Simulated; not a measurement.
# ScBiAu6, PBE: a self-consistent calculation at fixed positions

Program: an electronic-structure code (development build), plane waves with its own PAW datasets. The cell is a crystal's, with a point defect. It was generated, and needn't be a real material.

## Input

Lengths are in Å, energies in eV and positions fractional. Keys for the starting density, mixing and convergence are left out.

```yaml
crystal:
  lattice:
    - [3.089147, 5.437469, -0.102349]
    - [-3.091814, 5.439009, 0.026161]
    - [-0.123858, -0.042395, 5.904021]
  atoms:
    - { symbol: Sc, position: [0.972492, 0.042359, 0.036216] }
    - { symbol: Bi, position: [0.324783, 0.366617, 0.494822] }
    - { symbol: Au, position: [0.620011, 0.377291, 0.304702] }
    - { symbol: Au, position: [0.015119, 0.659039, 0.24308] }
    - { symbol: Au, position: [0.338007, 0.974401, 0.28661] }
    - { symbol: Au, position: [0.000763, 0.382163, 0.731641] }
    - { symbol: Au, position: [0.367526, 0.679618, 0.729245] }
    - { symbol: Au, position: [0.638781, 0.005786, 0.682903] }
kpoints:
  mp_grid: { grid: [4, 4, 3], shift: [0.5, 0.0, 0.5] }
magnetization:
  spin_polarized: false
scf:
  occupations: { method: fermi_dirac, width: 0.0608 }
  lower_state_search: "off"
hamiltonian:
  pseudopotentials: { kind: paw }
  xc: pbe
basis:
  ecutwfc: 420
```

## Result

- Free energy: -93420.6320 eV per cell, -11677.5790 eV per atom (its zero depends on the PAW datasets)
- Energy extrapolated to zero smearing: -93420.6174 eV per cell
- Valence electrons: 140
- k-points at the start of the run: 24
- Spin: not polarised

Electrons near each atom are the smooth valence density's integral over a sphere (radii in Å: Sc 1.40, Bi 1.40, Au 1.40). The spheres may overlap, only waves up to 11 Å⁻¹ are summed, and the values aren't ionic charges.

| Atom | Electrons |
|---|---|
| Sc 1 | 9.58 |
| Bi 2 | 13.91 |
| Au 3 | 18.12 |
| Au 4 | 18.00 |
| Au 5 | 17.82 |
| Au 6 | 17.84 |
| Au 7 | 17.79 |
| Au 8 | 17.94 |

Long-wave Fourier components of the smooth valence density, as its integral over the cell times exp(-iG·r), in electrons:

| h k l | d, Å | Re | Im |
|---|---|---|---|
| 0 0 1 | 5.900 | -22.9 | -2.74 |
| 1 1 0 | 5.438 | 0.65 | 7.18 |
| 0 1 0 | 5.373 | -6.46 | -3.13 |
| 1 0 0 | 5.369 | -5.94 | -13.0 |
| 1 0 -1 | 4.059 | 24.6 | 9.02 |
| 0 1 1 | 4.032 | 11.4 | 7.21 |
| 1 1 -1 | 4.027 | 6.52 | -1.37 |
| 1 1 1 | 3.970 | 13.6 | -17.7 |
| 0 1 -1 | 3.916 | 8.33 | 9.84 |
| 1 0 1 | 3.888 | 17.3 | 4.01 |
| 1 2 0 | 3.128 | -11.4 | -2.19 |
| 2 1 0 | 3.125 | -28.0 | 2.67 |
| 1 -1 0 | 3.088 | -22.5 | 2.39 |
| 0 0 2 | 2.950 | -47.5 | -5.13 |

This state isn't known to be the ground state.
